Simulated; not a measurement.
# CsTa3O10Ca2, a composed functional: a self-consistent calculation at fixed positions

Program: an electronic-structure code (development build), plane waves with its own PAW datasets. The cell is strained, with displaced atoms. It was generated, and needn't be a real material.

## Input

Lengths are in Å, energies in eV and positions fractional. Keys for the starting density, mixing and convergence are left out.

```yaml
crystal:
  lattice:
    - [3.74189163, -0.04708205, 0.00562442]
    - [-0.04708205, 3.87128001, -0.02917524]
    - [0.02219244, -0.11511762, 15.40956167]
  atoms:
    - { symbol: Cs, position: [0.5006082, 0.49956491, 0.50012612] }
    - { symbol: Ta, position: [0.00433973, 0.00197268, 0.00102529] }
    - { symbol: Ta, position: [0.9975931, 0.00104078, 0.27806182] }
    - { symbol: Ta, position: [0.00064854, 0.0016254, 0.7233994] }
    - { symbol: O, position: [0.0035009, 0.49724762, 0.25491629] }
    - { symbol: O, position: [0.49943073, 0.99686325, 0.25494058] }
    - { symbol: O, position: [0.99866188, 0.49645876, 0.74556254] }
    - { symbol: O, position: [0.49559096, 0.99434598, 0.74501751] }
    - { symbol: O, position: [0.99614589, 0.99948767, 0.12475728] }
    - { symbol: O, position: [0.99528452, 0.0038912, 0.87501841] }
    - { symbol: O, position: [0.9909448, 0.00027531, 0.39011175] }
    - { symbol: O, position: [0.0029066, 0.0005264, 0.60912994] }
    - { symbol: Ca, position: [0.50465668, 0.50051551, 0.14756744] }
    - { symbol: Ca, position: [0.50482532, 0.49819438, 0.8532243] }
    - { symbol: O, position: [0.9959286, 0.50252365, 0.99982793] }
    - { symbol: O, position: [0.49687595, 0.0031516, 0.99974404] }
kpoints:
  mp_grid: { grid: [5, 5, 2], shift: [0.5, 0.0, 0.0] }
magnetization:
  spin_polarized: false
scf:
  occupations: { method: cold, width: 0.089 }
  lower_state_search: "off"
hamiltonian:
  pseudopotentials: { kind: paw }
  xc: { exchange: rpbe, correlation: lda }
basis:
  ecutwfc: 420
```

## Result

- Free energy: -45308.9121 eV per cell, -2831.8070 eV per atom (its zero depends on the PAW datasets)
- Energy extrapolated to zero smearing: -45308.9121 eV per cell
- Valence electrons: 128
- k-points at the start of the run: 26
- Spin: not polarised

Electrons near each atom are the smooth valence density's integral over a sphere (radii in Å: Cs 1.40, Ta 1.40, O 0.95, Ca 1.40). The spheres may overlap, only waves up to 11 Å⁻¹ are summed, and the values aren't ionic charges.

| Atom | Electrons |
|---|---|
| Cs 1 | 6.74 |
| Ta 2 | 12.62 |
| Ta 3 | 12.58 |
| Ta 4 | 12.49 |
| O 5 | 5.90 |
| O 6 | 5.96 |
| O 7 | 5.90 |
| O 8 | 5.96 |
| O 9 | 5.83 |
| O 10 | 5.82 |
| O 11 | 5.85 |
| O 12 | 5.81 |
| Ca 13 | 8.40 |
| Ca 14 | 8.39 |
| O 15 | 5.91 |
| O 16 | 5.99 |

Long-wave Fourier components of the smooth valence density, as its integral over the cell times exp(-iG·r), in electrons:

| h k l | d, Å | Re | Im |
|---|---|---|---|
| 0 0 1 | 15.408 | 21.7 | -0.07 |
| 0 0 2 | 7.704 | -16.8 | 0.13 |
| 0 0 3 | 5.136 | 9.45 | -0.11 |
| 0 1 0 | 3.870 | 27.4 | -0.39 |
| 0 0 4 | 3.852 | 24.7 | -0.47 |
| 0 1 -1 | 3.767 | 0.85 | -0.15 |
| 1 0 0 | 3.741 | 27.0 | 0.56 |
| 0 1 1 | 3.740 | 1.15 | -0.21 |
| 1 0 1 | 3.638 | 1.25 | 0.04 |
| 1 0 -1 | 3.633 | 0.57 | 0.10 |
| 0 1 -2 | 3.479 | -5.27 | -0.07 |
| 0 1 2 | 3.438 | -4.75 | -0.07 |
| 1 0 2 | 3.369 | -5.27 | -0.04 |
| 1 0 -2 | 3.362 | -4.36 | -0.13 |

This state isn't known to be the ground state.
